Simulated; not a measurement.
# NbO3K, r2SCAN +U with spin-orbit coupling: a self-consistent calculation at fixed positions

Program: an electronic-structure code (development build), plane waves with its own PAW datasets. The cell is strained, with displaced atoms. It was generated, and needn't be a real material.

## Input

Lengths are in Å, energies in eV and positions fractional. Keys for the starting density, mixing and convergence are left out.

```yaml
crystal:
  lattice:
    - [3.840176, 0.048996, 0.153749]
    - [0.048996, 4.02816, 0.027272]
    - [0.156326, 0.02773, 4.078804]
  atoms:
    - { symbol: Nb, position: [0.483824, 0.515458, 0.496072], spin: 1, spin_axis: [0.0383, 0.00679, 0.99924] }
    - { symbol: O, position: [0.492395, 0.508539, 0.055662] }
    - { symbol: K, position: [0.999197, 0.997492, 0.992261] }
    - { symbol: O, position: [0.508576, 0.001989, 0.535959] }
    - { symbol: O, position: [0.997243, 0.514257, 0.536145] }
kpoints:
  mp_grid: { grid: [5, 5, 5], shift: [0.5, 0.0, 0.0] }
magnetization:
  noncollinear: true
  spin_orbit: true
scf:
  occupations: { method: fermi_dirac }
hamiltonian:
  pseudopotentials: { kind: paw_fr }
  xc: r2scan
  hubbard:
    projectors: all-electron-ortho-atomic
    sites: [{ species: Nb, l: d, u_eff: 1.45 }]
basis:
  ecutwfc: 500
```

## Result

- Free energy: -7810.0942 eV per cell, -1562.0188 eV per atom (its zero depends on the PAW datasets)
- Energy extrapolated to zero smearing: -7810.0942 eV per cell
- Valence electrons: 40
- k-points at the start of the run: 125
- Spin: spinor wavefunctions, with every site's spin moment under 0.01 μB

Electrons near each atom are the smooth valence density's integral over a sphere (radii in Å: Nb 1.40, O 0.95, K 1.40). The spheres may overlap, only waves up to 11 Å⁻¹ are summed, and the values aren't ionic charges.

| Atom | Electrons |
|---|---|
| Nb 1 | 12.25 |
| O 2 | 5.83 |
| K 3 | 7.95 |
| O 4 | 5.79 |
| O 5 | 5.88 |

Eigenvalues of the Hubbard occupation matrices (spin and orbital together):

- Nb 1 4d: 0.27 0.27 0.28 0.28 0.29 0.29 0.35 0.35 0.36 0.36

Long-wave Fourier components of the smooth valence density, as the integral over the cell of the density times exp(-iG·r), in electrons:

| h k l | d, Å | Re | Im |
|---|---|---|---|
| 0 0 1 | 4.069 | -7.52 | 0.62 |
| 0 1 0 | 4.027 | -7.28 | 1.62 |
| 1 0 0 | 3.831 | -7.13 | -0.69 |
| 1 0 1 | 2.905 | 6.85 | 2.17 |
| 0 1 1 | 2.880 | 6.96 | 1.30 |
| 0 1 -1 | 2.845 | 6.83 | -2.59 |
| 1 1 0 | 2.810 | 6.50 | 0.71 |
| 1 -1 0 | 2.743 | 6.17 | 1.31 |
| 1 0 -1 | 2.687 | 6.52 | -1.70 |
| 1 1 1 | 2.386 | 9.72 | -3.45 |
| 1 -1 1 | 2.326 | 9.87 | -3.31 |
| 1 1 -1 | 2.244 | 9.33 | 2.33 |
| 1 -1 -1 | 2.226 | 9.00 | 2.35 |
| 0 0 2 | 2.034 | 14.9 | -4.35 |

This state isn't known to be the ground state.
